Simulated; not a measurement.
# Na3OISn3NiSr, a composed functional: a self-consistent calculation at fixed positions

Program: an electronic-structure code (development build), plane waves with its own PAW datasets. The cell is a stack of two films. It was generated, and needn't be a real material.

## Input

Lengths are in Å, energies in eV and positions fractional. Keys for the starting density, mixing and convergence are left out.

```yaml
crystal:
  lattice:
    - [4.716992, -0.005586, 0.027063]
    - [-0.005586, 4.632168, 0.037181]
    - [0.062362, 0.085678, 10.800619]
  atoms:
    - { symbol: Na, position: [0.231739, 0.828784, 0.068456] }
    - { symbol: Na, position: [0.306778, 0.396652, 0.333474] }
    - { symbol: Na, position: [0.76536, 0.884713, 0.36171] }
    - { symbol: O, position: [0.313252, 0.919397, 0.331772] }
    - { symbol: I, position: [0.787051, 0.43987, 0.108943] }
    - { symbol: Sn, position: [0.695852, 0.334484, 0.597636] }
    - { symbol: Sn, position: [0.219861, 0.893827, 0.577186] }
    - { symbol: Sn, position: [0.665696, 0.931513, 0.91698] }
    - { symbol: Ni, position: [0.702988, 0.838478, 0.640155] }
    - { symbol: Sr, position: [0.171769, 0.35219, 0.799045] }
kpoints:
  mp_grid: { grid: [4, 4, 2], shift: [0.0, 0.5, 0.0] }
magnetization:
  spin_polarized: false
scf:
  occupations: { method: fermi_dirac }
  lower_state_search: "off"
hamiltonian:
  pseudopotentials: { kind: paw }
  xc: { exchange: pbe, correlation: pbe }
basis:
  ecutwfc: 420
```

## Result

- Free energy: -39997.8977 eV per cell, -3999.7898 eV per atom (its zero depends on the PAW datasets)
- Energy extrapolated to zero smearing: -39997.8283 eV per cell
- Valence electrons: 120
- k-points at the start of the run: 16
- Spin: not polarised

Electrons near each atom are the smooth valence density's integral over a sphere (radii in Å: Na 1.40, O 0.95, I 1.40, Sn 1.40, Ni 1.38, Sr 1.40). The spheres may overlap, only waves up to 11 Å⁻¹ are summed, and the values aren't ionic charges.

| Atom | Electrons |
|---|---|
| Na 1 | 8.42 |
| Na 2 | 8.37 |
| Na 3 | 8.40 |
| O 4 | 5.50 |
| I 5 | 15.15 |
| Sn 6 | 12.45 |
| Sn 7 | 12.30 |
| Sn 8 | 12.24 |
| Ni 9 | 17.96 |
| Sr 10 | 8.10 |

Long-wave Fourier components of the smooth valence density, as its integral over the cell times exp(-iG·r), in electrons:

| h k l | d, Å | Re | Im |
|---|---|---|---|
| 0 0 1 | 10.799 | -11.9 | 9.68 |
| 0 0 2 | 5.399 | 6.72 | -22.4 |
| 1 0 0 | 4.717 | -8.63 | 19.0 |
| 0 1 0 | 4.632 | 13.0 | 14.9 |
| 1 0 1 | 4.341 | -6.06 | -1.31 |
| 1 0 -1 | 4.304 | 16.8 | 4.63 |
| 0 1 1 | 4.282 | -13.4 | 6.53 |
| 0 1 -1 | 4.232 | -6.61 | -15.4 |
| 0 0 3 | 3.600 | 24.9 | 10.9 |
| 1 0 2 | 3.573 | 18.4 | 2.13 |
| 0 1 2 | 3.544 | 13.9 | 15.5 |
| 1 0 -2 | 3.532 | -19.4 | 8.61 |
| 0 1 -2 | 3.488 | 1.55 | -1.39 |
| 1 -1 0 | 3.309 | -3.88 | 2.02 |

This state isn't known to be the ground state.
